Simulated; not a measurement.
# MnNi, r2SCAN: a self-consistent calculation at fixed positions

Program: an electronic-structure code (development build), plane waves with its own PAW datasets. The cell is a known structure type with other elements put in, at an estimated volume. It was generated, and needn't be a real material.

## Input

Lengths are in Å, energies in eV and positions fractional. Keys for the starting density, mixing and convergence are left out.

```yaml
crystal:
  lattice:
    - [2.773553, 0.0, 0.0]
    - [0.0, 2.773553, 0.0]
    - [0.0, 0.0, 3.456096]
  atoms:
    - { symbol: Mn, position: [0.0, 0.0, 0.0] }
    - { symbol: Ni, position: [0.5, 0.5, 0.5] }
kpoints:
  mp_grid: { grid: [6, 6, 5], shift: [0.0, 0.0, 0.0] }
magnetization:
  spin_polarized: false
scf:
  occupations: { method: fermi_dirac }
  lower_state_search: "off"
hamiltonian:
  pseudopotentials: { kind: paw }
  xc: r2scan
basis:
  ecutwfc: 500
```

## Result

- Free energy: -9747.5581 eV per cell, -4873.7791 eV per atom (its zero depends on the PAW datasets)
- Energy extrapolated to zero smearing: -9747.4781 eV per cell
- Valence electrons: 33
- k-points at the start of the run: 30
- Spin: not polarised

Electrons near each atom are the smooth valence density's integral over a sphere (radii in Å: Mn 1.40, Ni 1.38). The spheres may overlap, only waves up to 11 Å⁻¹ are summed, and the values aren't ionic charges.

| Atom | Electrons |
|---|---|
| Mn 1 | 14.45 |
| Ni 2 | 17.61 |

Long-wave Fourier components of the smooth valence density, as its integral over the cell times exp(-iG·r), in electrons:

| h k l | d, Å | Re | Im |
|---|---|---|---|
| 0 0 1 | 3.456 | -3.24 | 0.00 |
| 0 1 0 | 2.774 | -3.24 | 0.00 |
| 1 0 0 | 2.774 | -3.24 | 0.00 |
| 0 1 1 | 2.163 | 19.1 | 0.00 |
| 0 1 -1 | 2.163 | 19.1 | 0.00 |
| 1 0 1 | 2.163 | 19.1 | 0.00 |
| 1 0 -1 | 2.163 | 19.1 | 0.00 |
| 1 1 0 | 1.961 | 17.5 | 0.00 |
| 1 -1 0 | 1.961 | 17.5 | 0.00 |
| 0 0 2 | 1.728 | 15.5 | 0.00 |
| 1 1 1 | 1.706 | -2.82 | 0.00 |
| 1 1 -1 | 1.706 | -2.82 | 0.00 |
| 1 -1 1 | 1.706 | -2.82 | 0.00 |
| 1 -1 -1 | 1.706 | -2.82 | 0.00 |

This state isn't known to be the ground state.
